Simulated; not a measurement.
# Pr4O4I4, PBE: a self-consistent calculation at fixed positions

Program: an electronic-structure code (development build), plane waves with its own PAW datasets. The cell is strained, with displaced atoms. It was generated, and needn't be a real material.

## Input

Lengths are in Å, energies in eV and positions fractional. Keys for the starting density, mixing and convergence are left out.

```yaml
crystal:
  lattice:
    - [8.24286, -0.009627, -0.172684]
    - [-0.004814, 3.991105, 0.093142]
    - [3.927826, 0.204038, 9.061024]
  atoms:
    - { symbol: Pr, position: [0.429595, 0.500954, 0.126963] }
    - { symbol: Pr, position: [0.931861, 0.495834, 0.136219] }
    - { symbol: Pr, position: [0.313767, 0.004423, 0.86864] }
    - { symbol: Pr, position: [0.818691, 0.994445, 0.864931] }
    - { symbol: O, position: [0.004504, 0.007608, 0.995225] }
    - { symbol: O, position: [0.491539, 0.006925, 0.006792] }
    - { symbol: O, position: [0.253567, 0.501286, 0.004364] }
    - { symbol: O, position: [0.744711, 0.511791, 0.998332] }
    - { symbol: I, position: [0.163459, 0.504442, 0.672658] }
    - { symbol: I, position: [0.666798, 0.519318, 0.668014] }
    - { symbol: I, position: [0.081776, 0.005108, 0.329711] }
    - { symbol: I, position: [0.587696, 0.017014, 0.329736] }
kpoints:
  mp_grid: { grid: [3, 5, 2], shift: [0.5, 0.0, 0.0] }
magnetization:
  spin_polarized: false
scf:
  occupations: { method: fermi_dirac }
  lower_state_search: "off"
hamiltonian:
  pseudopotentials: { kind: paw }
  xc: pbe
basis:
  ecutwfc: 420
```

## Result

- Free energy: -60078.9626 eV per cell, -5006.5802 eV per atom (its zero depends on the PAW datasets)
- Energy extrapolated to zero smearing: -60078.0139 eV per cell
- Valence electrons: 144
- k-points at the start of the run: 16
- Spin: not polarised

Electrons near each atom are the smooth valence density's integral over a sphere (radii in Å: Pr 1.40, O 0.95, I 1.40). The spheres may overlap, only waves up to 11 Å⁻¹ are summed, and the values aren't ionic charges.

| Atom | Electrons |
|---|---|
| Pr 1 | 10.55 |
| Pr 2 | 10.42 |
| Pr 3 | 10.47 |
| Pr 4 | 10.46 |
| O 5 | 5.68 |
| O 6 | 5.70 |
| O 7 | 5.71 |
| O 8 | 5.68 |
| I 9 | 15.15 |
| I 10 | 15.14 |
| I 11 | 15.15 |
| I 12 | 15.15 |

Long-wave Fourier components of the smooth valence density, as its integral over the cell times exp(-iG·r), in electrons:

| h k l | d, Å | Re | Im |
|---|---|---|---|
| 0 0 1 | 9.134 | 24.1 | -0.02 |
| 1 0 0 | 7.630 | 0.62 | -0.08 |
| 1 0 1 | 7.394 | -0.36 | -1.30 |
| 1 0 -1 | 4.998 | -0.80 | -1.89 |
| 1 0 2 | 4.801 | -2.36 | 0.32 |
| 0 0 2 | 4.567 | -10.2 | -0.30 |
| 2 0 1 | 4.119 | 0.00 | 0.55 |
| 0 1 0 | 3.988 | 0.02 | -0.05 |
| 2 0 0 | 3.815 | -0.41 | -20.0 |
| 0 1 1 | 3.718 | -3.31 | -20.6 |
| 2 0 2 | 3.697 | 0.61 | 21.2 |
| 0 1 -1 | 3.595 | 2.99 | 20.0 |
| 1 -1 0 | 3.564 | 1.59 | -0.24 |
| 1 1 1 | 3.536 | 1.29 | -1.71 |

This state isn't known to be the ground state.
